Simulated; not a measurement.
# Ge2Tm2Ti2, HSE06: a self-consistent calculation at fixed positions

Program: an electronic-structure code (development build), plane waves with its own PAW datasets. The cell is a known structure type with other elements put in, at an estimated volume. It was generated, and needn't be a real material.

## Input

Lengths are in Å, energies in eV and positions fractional. Keys for the starting density, mixing and convergence are left out.

```yaml
crystal:
  lattice:
    - [3.96493507, 0.0, 0.0]
    - [0.0, 3.96493507, 0.0]
    - [0.0, 0.0, 7.4627693]
  atoms:
    - { symbol: Ge, position: [0.25, 0.25, 0.253] }
    - { symbol: Ge, position: [0.75, 0.75, 0.747] }
    - { symbol: Tm, position: [0.25, 0.25, 0.658], spin: 2.0 }
    - { symbol: Tm, position: [0.75, 0.75, 0.342], spin: 2.0 }
    - { symbol: Ti, position: [0.75, 0.25, 0.0], spin: 1.0 }
    - { symbol: Ti, position: [0.25, 0.75, 0.0], spin: 1.0 }
kpoints:
  mp_grid: { grid: [5, 5, 3], shift: [0, 0, 0] }
magnetization:
  spin_polarized: true
scf:
  occupations: { method: fermi_dirac }
hamiltonian:
  pseudopotentials: { kind: paw }
  xc: hse06
basis:
  ecutwfc: 420
```

## Result

- Free energy: -39415.5243 eV per cell, -6569.2540 eV per atom (its zero depends on the PAW datasets)
- Energy extrapolated to zero smearing: -39415.4847 eV per cell
- Valence electrons: 98
- k-points at the start of the run: 12
- Spin: collinear
- Total spin moment of the cell: about 6.2 μB

Electrons near each atom are the smooth valence density's integral over a sphere (radii in Å: Ge 1.40, Tm 1.40, Ti 1.40). The spheres may overlap, only waves up to 11 Å⁻¹ are summed, and the values aren't ionic charges. The spin moments are the program's own, from other spheres that don't overlap.

| Atom | Electrons | Spin moment, μB |
|---|---|---|
| Ge 1 | 13.25 | -0.04 |
| Ge 2 | 13.25 | -0.04 |
| Tm 3 | 20.70 | 2.07 |
| Tm 4 | 20.70 | 2.07 |
| Ti 5 | 10.96 | 0.71 |
| Ti 6 | 10.96 | 0.71 |

Long-wave Fourier components of the smooth valence density, as its integral over the cell times exp(-iG·r), in electrons:

| h k l | d, Å | Re | Im |
|---|---|---|---|
| 0 0 1 | 7.463 | -1.83 | 0.00 |
| 0 0 2 | 3.731 | -19.0 | 0.00 |
| 0 1 1 | 3.501 | 7.22 | 0.00 |
| 0 1 -1 | 3.501 | -7.22 | 0.00 |
| 1 0 1 | 3.501 | 7.22 | 0.00 |
| 1 0 -1 | 3.501 | -7.22 | 0.00 |
| 1 1 0 | 2.804 | -34.9 | 0.00 |
| 1 -1 0 | 2.804 | 34.9 | 0.00 |
| 0 1 2 | 2.717 | -25.9 | 0.00 |
| 0 1 -2 | 2.717 | 25.9 | 0.00 |
| 1 0 2 | 2.717 | -25.9 | 0.00 |
| 1 0 -2 | 2.717 | 25.9 | 0.00 |
| 1 1 1 | 2.624 | 28.8 | 0.00 |
| 1 1 -1 | 2.624 | 28.8 | 0.00 |

This state isn't known to be the ground state. A hybrid can settle in a wrong state on a partly filled d or f shell, so these values are doubtful.
